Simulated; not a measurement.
# Os2As4, PBE: a self-consistent calculation at fixed positions

Program: an electronic-structure code (development build), plane waves with its own PAW datasets. The cell is strained, with displaced atoms. It was generated, and needn't be a real material.

## Input

Lengths are in Å, energies in eV and positions fractional. Keys for the starting density, mixing and convergence are left out.

```yaml
crystal:
  lattice:
    - [5.198289, 0.002567, 0.004422]
    - [0.002932, 5.935159, 0.000153]
    - [0.002449, 7.4e-05, 2.885467]
  atoms:
    - { symbol: Os, position: [0.999192, 0.998312, 0.991022], spin: 2, spin_axis: [0.74134, -0.67055, -0.02794] }
    - { symbol: Os, position: [0.541092, 0.509343, 0.474841], spin: 2, spin_axis: [0.64596, -0.3621, -0.67203] }
    - { symbol: As, position: [0.160411, 0.369321, 0.040903] }
    - { symbol: As, position: [0.814216, 0.634799, 0.959009] }
    - { symbol: As, position: [0.654256, 0.146296, 0.47618] }
    - { symbol: As, position: [0.365495, 0.880718, 0.466545] }
kpoints:
  mp_grid: { grid: [4, 3, 6], shift: [0.5, 0.5, 0.0] }
magnetization:
  noncollinear: true
  spin_orbit: false
scf:
  occupations: { method: methfessel_paxton, width: 0.0432 }
hamiltonian:
  pseudopotentials: { kind: paw }
  xc: pbe
basis:
  ecutwfc: 420
```

## Result

- Free energy: -42191.3402 eV per cell, -7031.8900 eV per atom (its zero depends on the PAW datasets)
- Energy extrapolated to zero smearing: -42191.3402 eV per cell
- Valence electrons: 92
- k-points at the start of the run: 36
- Spin: spinor wavefunctions, with every site's spin moment under 0.01 μB

Electrons near each atom are the smooth valence density's integral over a sphere (radii in Å: Os 1.40, As 1.40). The spheres may overlap, only waves up to 11 Å⁻¹ are summed, and the values aren't ionic charges.

| Atom | Electrons |
|---|---|
| Os 1 | 15.36 |
| Os 2 | 15.89 |
| As 3 | 14.46 |
| As 4 | 15.35 |
| As 5 | 14.94 |
| As 6 | 14.72 |

Long-wave Fourier components of the smooth valence density, as the integral over the cell of the density times exp(-iG·r), in electrons:

| h k l | d, Å | Re | Im |
|---|---|---|---|
| 0 1 0 | 5.935 | -0.06 | -0.31 |
| 1 0 0 | 5.198 | -3.41 | 5.40 |
| 1 1 0 | 3.912 | 3.65 | -5.48 |
| 1 -1 0 | 3.909 | 7.31 | -2.16 |
| 0 2 0 | 2.968 | 14.0 | -0.56 |
| 0 0 1 | 2.885 | -0.25 | -4.41 |
| 2 0 0 | 2.599 | -0.16 | -4.89 |
| 0 1 1 | 2.595 | -11.5 | 0.36 |
| 0 1 -1 | 2.595 | -5.21 | 1.38 |
| 1 2 0 | 2.578 | 30.2 | 0.36 |
| 1 -2 0 | 2.576 | -29.4 | -2.16 |
| 1 0 1 | 2.525 | 29.4 | 1.23 |
| 1 0 -1 | 2.521 | 37.3 | -5.24 |
| 2 1 0 | 2.382 | -17.3 | 6.43 |

This state isn't known to be the ground state.
